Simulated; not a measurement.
# O8Rb4H2, PBE: a self-consistent calculation at fixed positions

Program: an electronic-structure code (development build), plane waves with its own PAW datasets. The cell is a known structure type with other elements put in, at an estimated volume. It was generated, and needn't be a real material.

## Input

Lengths are in Å, energies in eV and positions fractional. Keys for the starting density, mixing and convergence are left out.

```yaml
crystal:
  lattice:
    - [0.0, 6.198468, 0.0]
    - [6.332102, -3.099234, 0.0]
    - [3.373673, 0.0, -6.972571]
  atoms:
    - { symbol: O, position: [0.084, 0.168, 0.649] }
    - { symbol: O, position: [0.916, 0.832, 0.351] }
    - { symbol: Rb, position: [0.517, 0.034, 0.757] }
    - { symbol: Rb, position: [0.483, 0.966, 0.243] }
    - { symbol: O, position: [0.38, 0.282, 0.926] }
    - { symbol: O, position: [0.098, 0.718, 0.074] }
    - { symbol: O, position: [0.62, 0.718, 0.074] }
    - { symbol: O, position: [0.902, 0.282, 0.926] }
    - { symbol: O, position: [0.336, 0.672, 0.623] }
    - { symbol: O, position: [0.664, 0.328, 0.377] }
    - { symbol: H, position: [0.175, 0.35, 0.773] }
    - { symbol: H, position: [0.825, 0.65, 0.227] }
    - { symbol: Rb, position: [0.846, 0.692, 0.738] }
    - { symbol: Rb, position: [0.154, 0.308, 0.262] }
kpoints:
  mp_grid: { grid: [4, 3, 3], shift: [0.5, 0.5, 0.0] }
magnetization:
  spin_polarized: false
scf:
  occupations: { method: fermi_dirac }
  lower_state_search: "off"
hamiltonian:
  pseudopotentials: { kind: paw }
  xc: pbe
basis:
  ecutwfc: 420
```

## Result

- Free energy: -17613.6642 eV per cell, -1258.1189 eV per atom (its zero depends on the PAW datasets)
- Energy extrapolated to zero smearing: -17613.0104 eV per cell
- Valence electrons: 86
- k-points at the start of the run: 18
- Spin: not polarised

Electrons near each atom are the smooth valence density's integral over a sphere (radii in Å: O 0.95, Rb 1.40, H 0.66). The spheres may overlap, only waves up to 11 Å⁻¹ are summed, and the values aren't ionic charges.

| Atom | Electrons |
|---|---|
| O 1 | 5.24 |
| O 2 | 5.24 |
| Rb 3 | 7.48 |
| Rb 4 | 7.48 |
| O 5 | 5.22 |
| O 6 | 5.22 |
| O 7 | 5.22 |
| O 8 | 5.22 |
| O 9 | 5.24 |
| O 10 | 5.24 |
| H 11 | 0.35 |
| H 12 | 0.35 |
| Rb 13 | 7.47 |
| Rb 14 | 7.47 |

Long-wave Fourier components of the smooth valence density, as its integral over the cell times exp(-iG·r), in electrons:

| h k l | d, Å | Re | Im |
|---|---|---|---|
| 0 0 1 | 6.973 | 5.28 | 0.00 |
| 0 1 1 | 5.829 | -0.63 | 0.00 |
| 0 1 0 | 5.700 | 3.46 | 0.00 |
| 1 0 0 | 5.446 | -0.24 | 0.00 |
| 1 -1 0 | 5.446 | -0.24 | 0.00 |
| 1 0 1 | 4.804 | -0.92 | 0.00 |
| 1 -1 -1 | 4.804 | -0.92 | 0.00 |
| 1 0 -1 | 3.915 | -2.94 | 0.00 |
| 1 -1 1 | 3.915 | -2.94 | 0.00 |
| 0 1 2 | 3.801 | 8.04 | 0.00 |
| 0 1 -1 | 3.694 | -5.12 | 0.00 |
| 0 0 2 | 3.486 | -11.9 | 0.00 |
| 1 1 1 | 3.472 | -4.93 | 0.00 |
| 1 -2 -1 | 3.472 | -4.93 | 0.00 |

This state isn't known to be the ground state.
